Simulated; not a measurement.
# Ir4Y2, a composed functional: a self-consistent calculation at fixed positions

Program: an electronic-structure code (development build), plane waves with its own PAW datasets. The cell is a known structure type with other elements put in, at an estimated volume. It was generated, and needn't be a real material.

## Input

Lengths are in Å, energies in eV and positions fractional. Keys for the starting density, mixing and convergence are left out.

```yaml
crystal:
  lattice:
    - [0.0, 3.840743, 3.840743]
    - [3.840743, 0.0, 3.840743]
    - [3.840743, 3.840743, 0.0]
  atoms:
    - { symbol: Ir, position: [0.625, 0.625, 0.625] }
    - { symbol: Ir, position: [0.125, 0.625, 0.625] }
    - { symbol: Ir, position: [0.625, 0.625, 0.125] }
    - { symbol: Ir, position: [0.625, 0.125, 0.625] }
    - { symbol: "Y", position: [0.0, 0.0, 0.0] }
    - { symbol: "Y", position: [0.25, 0.25, 0.25] }
kpoints:
  mp_grid: { grid: [4, 4, 4], shift: [0.0, 0.0, 0.0] }
magnetization:
  spin_polarized: false
scf:
  occupations: { method: fermi_dirac }
  lower_state_search: "off"
hamiltonian:
  pseudopotentials: { kind: paw }
  xc: { exchange: r2scan, correlation: pbe }
basis:
  ecutwfc: 500
```

## Result

- Free energy: -55510.0041 eV per cell, -9251.6674 eV per atom (its zero depends on the PAW datasets)
- Energy extrapolated to zero smearing: -55509.9372 eV per cell
- Valence electrons: 90
- k-points at the start of the run: 8
- Spin: not polarised

Electrons near each atom are the smooth valence density's integral over a sphere (radii in Å: Ir 1.40, Y 1.40). The spheres may overlap, only waves up to 11 Å⁻¹ are summed, and the values aren't ionic charges.

| Atom | Electrons |
|---|---|
| Ir 1 | 16.04 |
| Ir 2 | 16.04 |
| Ir 3 | 16.04 |
| Ir 4 | 16.04 |
| Y 5 | 8.86 |
| Y 6 | 8.86 |

Long-wave Fourier components of the smooth valence density, as its integral over the cell times exp(-iG·r), in electrons:

| h k l | d, Å | Re | Im |
|---|---|---|---|
| 0 0 1 | 4.435 | -11.2 | 11.2 |
| 0 1 0 | 4.435 | -11.2 | 11.2 |
| 1 0 0 | 4.435 | -11.2 | 11.2 |
| 1 1 1 | 4.435 | -11.2 | -11.2 |
| 0 1 -1 | 2.716 | 9.03 | 0.00 |
| 1 0 -1 | 2.716 | 9.03 | 0.00 |
| 1 1 2 | 2.716 | 9.03 | 0.00 |
| 1 2 1 | 2.716 | 9.03 | 0.00 |
| 1 -1 0 | 2.716 | 9.03 | 0.00 |
| 2 1 1 | 2.716 | 9.03 | 0.00 |
| 0 1 2 | 2.316 | 14.0 | 14.0 |
| 0 2 1 | 2.316 | 14.0 | 14.0 |
| 1 0 2 | 2.316 | 14.0 | 14.0 |
| 1 1 -1 | 2.316 | 14.0 | -14.0 |

This state isn't known to be the ground state.
